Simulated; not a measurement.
# Sn4Au4Mg4, r2SCAN: a self-consistent calculation at fixed positions

Program: an electronic-structure code (development build), plane waves with its own PAW datasets. The cell is a known structure type with other elements put in, at an estimated volume, with no exact symmetry. It was generated, and needn't be a real material.

## Input

Lengths are in Å, energies in eV and positions fractional. Keys for the starting density, mixing and convergence are left out.

```yaml
crystal:
  lattice:
    - [-3.19948339, 6.38367115, 3.22120048]
    - [3.16807827, -3.17537397, 6.37807362]
    - [3.1861475, 3.18682255, -0.00330983]
  atoms:
    - { symbol: Sn, position: [0.9937, 0.99476, 0.023948] }
    - { symbol: Sn, position: [0.999486, 0.516523, 0.48698] }
    - { symbol: Sn, position: [0.505646, 0.740412, 0.745665] }
    - { symbol: Sn, position: [0.513715, 0.256293, 0.24201] }
    - { symbol: Au, position: [0.133372, 0.193815, 0.448892] }
    - { symbol: Au, position: [0.129977, 0.674275, 0.930658] }
    - { symbol: Au, position: [0.619848, 0.940758, 0.16124] }
    - { symbol: Au, position: [0.633734, 0.43621, 0.675783] }
    - { symbol: Mg, position: [0.247812, 0.378107, 0.848057] }
    - { symbol: Mg, position: [0.239213, 0.867336, 0.36792] }
    - { symbol: Mg, position: [0.744609, 0.117194, 0.646158] }
    - { symbol: Mg, position: [0.763378, 0.629524, 0.122431] }
kpoints:
  mp_grid: { grid: [3, 3, 4], shift: [0.5, 0.0, 0.5] }
magnetization:
  spin_polarized: false
scf:
  occupations: { method: fermi_dirac }
  lower_state_search: "off"
hamiltonian:
  pseudopotentials: { kind: paw }
  xc: r2scan
basis:
  ecutwfc: 500
```

## Result

- Free energy: -84519.3865 eV per cell, -7043.2822 eV per atom (its zero depends on the PAW datasets)
- Energy extrapolated to zero smearing: -84519.3176 eV per cell
- Valence electrons: 172
- k-points at the start of the run: 18
- Spin: not polarised

Electrons near each atom are the smooth valence density's integral over a sphere (radii in Å: Sn 1.40, Au 1.40, Mg 1.40). The spheres may overlap, only waves up to 11 Å⁻¹ are summed, and the values aren't ionic charges.

| Atom | Electrons |
|---|---|
| Sn 1 | 12.29 |
| Sn 2 | 12.39 |
| Sn 3 | 12.33 |
| Sn 4 | 12.34 |
| Au 5 | 18.02 |
| Au 6 | 18.15 |
| Au 7 | 18.09 |
| Au 8 | 18.11 |
| Mg 9 | 9.03 |
| Mg 10 | 8.95 |
| Mg 11 | 9.00 |
| Mg 12 | 8.99 |

Long-wave Fourier components of the smooth valence density, as its integral over the cell times exp(-iG·r), in electrons:

| h k l | d, Å | Re | Im |
|---|---|---|---|
| 0 1 0 | 7.686 | -2.93 | 1.31 |
| 1 0 0 | 7.397 | 0.51 | 1.27 |
| 1 -1 0 | 5.843 | -2.03 | -0.51 |
| 1 1 0 | 4.931 | -1.23 | 3.85 |
| 0 0 1 | 4.312 | 0.84 | 1.31 |
| 1 0 1 | 4.310 | -1.23 | 1.21 |
| 0 2 0 | 3.843 | 1.03 | -2.72 |
| 1 -1 1 | 3.843 | -7.79 | 4.60 |
| 0 1 1 | 3.839 | 4.74 | -0.10 |
| 2 0 0 | 3.698 | 4.48 | -56.7 |
| 0 1 -1 | 3.686 | 9.70 | 54.3 |
| 1 1 1 | 3.681 | 5.68 | 51.7 |
| 1 -2 0 | 3.672 | 9.32 | 55.0 |
| 2 -1 0 | 3.576 | 3.68 | -1.87 |

This state isn't known to be the ground state.
